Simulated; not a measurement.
# In10Ti4, a composed functional: a self-consistent calculation at fixed positions

Program: an electronic-structure code (development build), plane waves with its own PAW datasets. The cell is strained, with displaced atoms. It was generated, and needn't be a real material.

## Input

Lengths are in Å, energies in eV and positions fractional. Keys for the starting density, mixing and convergence are left out.

```yaml
crystal:
  lattice:
    - [10.043394, 0.12571, 0.152812]
    - [0.12571, 9.991169, 0.036083]
    - [0.045792, 0.010813, 2.972592]
  atoms:
    - { symbol: In, position: [0.004429, 0.469515, 0.977793] }
    - { symbol: In, position: [0.510007, 0.975907, 0.991255] }
    - { symbol: Ti, position: [0.182299, 0.694533, 0.499273] }
    - { symbol: Ti, position: [0.318227, 0.179621, 0.559925] }
    - { symbol: Ti, position: [0.825718, 0.324764, 0.457599] }
    - { symbol: Ti, position: [0.689176, 0.812595, 0.553149] }
    - { symbol: In, position: [0.071795, 0.196375, 0.094942] }
    - { symbol: In, position: [0.80972, 0.050067, 0.966407] }
    - { symbol: In, position: [0.93109, 0.78557, 0.061346] }
    - { symbol: In, position: [0.181426, 0.918863, 0.875298] }
    - { symbol: In, position: [0.540205, 0.288794, 0.95135] }
    - { symbol: In, position: [0.274089, 0.433293, 0.044724] }
    - { symbol: In, position: [0.437215, 0.702123, 0.988235] }
    - { symbol: In, position: [0.709441, 0.567334, 0.012793] }
kpoints:
  mp_grid: { grid: [2, 2, 6], shift: [0.0, 0.5, 0.5] }
magnetization:
  spin_polarized: false
scf:
  occupations: { method: fermi_dirac }
  lower_state_search: "off"
hamiltonian:
  pseudopotentials: { kind: paw }
  xc: { exchange: r2scan, correlation: pbe }
basis:
  ecutwfc: 500
```

## Result

- Free energy: -66132.8178 eV per cell, -4723.7727 eV per atom (its zero depends on the PAW datasets)
- Energy extrapolated to zero smearing: -66132.6912 eV per cell
- Valence electrons: 178
- k-points at the start of the run: 12
- Spin: not polarised

Electrons near each atom are the smooth valence density's integral over a sphere (radii in Å: In 1.40, Ti 1.40). The spheres may overlap, only waves up to 11 Å⁻¹ are summed, and the values aren't ionic charges.

| Atom | Electrons |
|---|---|
| In 1 | 11.68 |
| In 2 | 11.60 |
| Ti 3 | 10.84 |
| Ti 4 | 10.76 |
| Ti 5 | 10.74 |
| Ti 6 | 10.88 |
| In 7 | 11.62 |
| In 8 | 11.51 |
| In 9 | 11.62 |
| In 10 | 11.64 |
| In 11 | 11.50 |
| In 12 | 11.60 |
| In 13 | 11.55 |
| In 14 | 11.57 |

Long-wave Fourier components of the smooth valence density, as its integral over the cell times exp(-iG·r), in electrons:

| h k l | d, Å | Re | Im |
|---|---|---|---|
| 1 0 0 | 10.037 | 4.59 | -1.44 |
| 0 1 0 | 9.989 | 0.44 | 2.73 |
| 1 1 0 | 7.170 | -9.64 | -1.18 |
| 1 -1 0 | 6.994 | -2.14 | 3.17 |
| 2 0 0 | 5.019 | -8.75 | -1.31 |
| 0 2 0 | 4.994 | -14.5 | 7.67 |
| 2 1 0 | 4.530 | 11.5 | -5.52 |
| 1 2 0 | 4.516 | -2.69 | 7.86 |
| 2 -1 0 | 4.440 | -6.09 | 2.53 |
| 1 -2 0 | 4.428 | 7.77 | 0.96 |
| 2 2 0 | 3.585 | -6.44 | 0.66 |
| 2 -2 0 | 3.497 | -10.9 | -5.24 |
| 3 0 0 | 3.346 | -11.7 | -0.89 |
| 0 3 0 | 3.329 | 0.14 | -4.18 |

This state isn't known to be the ground state.
